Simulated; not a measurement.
# Cd2Ge2Li4S8, a composed functional: a self-consistent calculation at fixed positions

Program: an electronic-structure code (development build), plane waves with its own PAW datasets. The cell is a slab in vacuum. It was generated, and needn't be a real material.

## Input

Lengths are in Å, energies in eV and positions fractional. Keys for the starting density, mixing and convergence are left out.

```yaml
crystal:
  lattice:
    - [6.469183, 0.0, 0.0]
    - [0.474182, -6.590435, 0.0]
    - [0.0, 0.0, 23.28269136]
  atoms:
    - { symbol: Cd, position: [0.347636, 0.864926, 0.63433643] }
    - { symbol: Cd, position: [0.863216, 0.150575, 0.4577664] }
    - { symbol: Ge, position: [0.367155, 0.832394, 0.4575866] }
    - { symbol: Ge, position: [0.852627, 0.17838, 0.63281868] }
    - { symbol: Li, position: [0.862404, 0.673732, 0.54597323] }
    - { symbol: Li, position: [0.364596, 0.335013, 0.54314622] }
    - { symbol: Li, position: [0.871547, 0.671404, 0.36924907] }
    - { symbol: Li, position: [0.376445, 0.330701, 0.37139011] }
    - { symbol: S, position: [0.756835, 0.872521, 0.6339111] }
    - { symbol: S, position: [0.265151, 0.131872, 0.45815321] }
    - { symbol: S, position: [0.243701, 0.66814, 0.53886416] }
    - { symbol: S, position: [0.745625, 0.341815, 0.55374787] }
    - { symbol: S, position: [0.252626, 0.670776, 0.378407] }
    - { symbol: S, position: [0.751567, 0.335559, 0.36507807] }
    - { symbol: S, position: [0.707925, 0.808232, 0.45955387] }
    - { symbol: S, position: [0.202269, 0.198633, 0.63492193] }
kpoints:
  mp_grid: { grid: [3, 3, 1], shift: [0.0, 0.5, 0.0] }
magnetization:
  spin_polarized: false
scf:
  occupations: { method: fermi_dirac }
  lower_state_search: "off"
hamiltonian:
  pseudopotentials: { kind: paw }
  xc:
    exchange: { pbe: { weight: 1.0, kappa: 0.452, mu: 0.2314 } }
    correlation: lda
efield:
  axis: 3
  dipole_correction: true
basis:
  ecutwfc: 420
```

## Result

- Free energy: -33433.6570 eV per cell, -2089.6036 eV per atom (its zero depends on the PAW datasets)
- Energy extrapolated to zero smearing: -33433.5433 eV per cell
- Valence electrons: 128
- k-points at the start of the run: 5
- Spin: not polarised

Electrons near each atom are the smooth valence density's integral over a sphere (radii in Å: Cd 1.40, Ge 1.40, Li 1.40, S 1.32). The spheres may overlap, only waves up to 11 Å⁻¹ are summed, and the values aren't ionic charges.

| Atom | Electrons |
|---|---|
| Cd 1 | 18.69 |
| Cd 2 | 18.71 |
| Ge 3 | 13.46 |
| Ge 4 | 13.14 |
| Li 5 | 2.87 |
| Li 6 | 2.85 |
| Li 7 | 2.64 |
| Li 8 | 2.69 |
| S 9 | 5.36 |
| S 10 | 5.57 |
| S 11 | 5.34 |
| S 12 | 5.37 |
| S 13 | 5.30 |
| S 14 | 5.18 |
| S 15 | 5.44 |
| S 16 | 5.37 |

Long-wave Fourier components of the smooth valence density, as the integral over the cell of the density times exp(-iG·r), in electrons:

| h k l | d, Å | Re | Im |
|---|---|---|---|
| 0 0 1 | 23.283 | -104 | 14.2 |
| 0 0 2 | 11.641 | 46.8 | -13.8 |
| 0 0 3 | 7.761 | 6.39 | -4.05 |
| 0 1 0 | 6.590 | 29.3 | -1.40 |
| 1 0 0 | 6.452 | 0.41 | -0.08 |
| 0 1 1 | 6.341 | -25.0 | 15.5 |
| 0 1 -1 | 6.341 | -22.1 | -12.9 |
| 1 0 1 | 6.218 | 3.55 | -1.95 |
| 1 0 -1 | 6.218 | -5.05 | 0.31 |
| 0 0 4 | 5.821 | -27.7 | 28.7 |
| 0 1 2 | 5.735 | 11.9 | -15.3 |
| 0 1 -2 | 5.735 | 8.27 | 12.9 |
| 1 0 2 | 5.644 | -3.96 | 4.58 |
| 1 0 -2 | 5.644 | 6.99 | 1.21 |

This state isn't known to be the ground state.
